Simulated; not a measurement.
# Ru2Na2O4Nb2Rh2, a composed functional: a self-consistent calculation at fixed positions

Program: an electronic-structure code (development build), plane waves with its own PAW datasets. The cell is a stack of two films. It was generated, and needn't be a real material.

## Input

Lengths are in Å, energies in eV and positions fractional. Keys for the starting density, mixing and convergence are left out.

```yaml
crystal:
  lattice:
    - [2.950549, -0.023968, 0.04293]
    - [0.045293, -5.627979, 0.062987]
    - [0.148781, -0.115519, 10.083455]
  atoms:
    - { symbol: Ru, position: [0.554904, 0.916489, 0.142912], spin: 2.0 }
    - { symbol: Ru, position: [0.061782, 0.704493, 0.405487], spin: 2.0 }
    - { symbol: Na, position: [0.60298, 0.408994, 0.141842] }
    - { symbol: Na, position: [0.097259, 0.193699, 0.396487] }
    - { symbol: O, position: [0.076297, 0.137906, 0.11896] }
    - { symbol: O, position: [0.595493, 0.901966, 0.384623] }
    - { symbol: O, position: [0.112792, 0.684672, 0.141337] }
    - { symbol: O, position: [0.569961, 0.483071, 0.416185] }
    - { symbol: Nb, position: [0.330015, 0.516238, 0.632179], spin: 1.0 }
    - { symbol: Nb, position: [0.339992, 0.010475, 0.879104], spin: 1.0 }
    - { symbol: Rh, position: [0.810139, 0.507437, 0.832283], spin: 1.0 }
    - { symbol: Rh, position: [0.823691, 0.01229, 0.691641], spin: 1.0 }
kpoints:
  mp_grid: { grid: [6, 3, 2], shift: [0.0, 0.0, 0.0] }
magnetization:
  spin_polarized: true
scf:
  occupations: { method: fermi_dirac, width: 0.1173 }
hamiltonian:
  pseudopotentials: { kind: paw }
  xc: { exchange: pbe, correlation: pbe }
basis:
  ecutwfc: 420
```

## Result

- Free energy: -38905.1783 eV per cell, -3242.0982 eV per atom (its zero depends on the PAW datasets)
- Energy extrapolated to zero smearing: -38904.9531 eV per cell
- Valence electrons: 134
- k-points at the start of the run: 20
- Spin: collinear
- Total spin moment of the cell: about 1.9 μB

Electrons near each atom are the smooth valence density's integral over a sphere (radii in Å: Ru 1.40, Na 1.40, O 0.95, Nb 1.40, Rh 1.40). The spheres may overlap, only waves up to 11 Å⁻¹ are summed, and the values aren't ionic charges. The spin moments are the program's own, from other spheres that don't overlap.

| Atom | Electrons | Spin moment, μB |
|---|---|---|
| Ru 1 | 15.83 | 0.77 |
| Ru 2 | 16.26 | 0.19 |
| Na 3 | 8.84 | 0.00 |
| Na 4 | 8.70 | 0.00 |
| O 5 | 5.76 | 0.14 |
| O 6 | 5.86 | 0.06 |
| O 7 | 5.73 | 0.17 |
| O 8 | 5.81 | 0.03 |
| Nb 9 | 11.36 | -0.01 |
| Nb 10 | 11.38 | -0.03 |
| Rh 11 | 16.22 | 0.01 |
| Rh 12 | 16.34 | 0.00 |

Long-wave Fourier components of the smooth valence density, as its integral over the cell times exp(-iG·r), in electrons:

| h k l | d, Å | Re | Im |
|---|---|---|---|
| 0 0 1 | 10.078 | -3.18 | -1.00 |
| 0 1 0 | 5.626 | 4.31 | 11.4 |
| 0 0 2 | 5.039 | -13.3 | 1.33 |
| 0 1 1 | 4.960 | 15.4 | -9.07 |
| 0 1 -1 | 4.867 | 0.70 | -1.50 |
| 0 1 2 | 3.796 | -7.74 | -7.08 |
| 0 1 -2 | 3.713 | -1.15 | 9.16 |
| 0 0 3 | 3.360 | -15.6 | -34.5 |
| 1 0 0 | 2.949 | 1.54 | 7.23 |
| 0 1 3 | 2.913 | 13.7 | -5.93 |
| 0 1 -3 | 2.857 | 6.42 | 2.10 |
| 1 0 1 | 2.853 | -18.1 | 9.97 |
| 0 2 0 | 2.813 | 29.0 | -2.41 |
| 1 0 -1 | 2.809 | -0.47 | 0.01 |

This state isn't known to be the ground state.
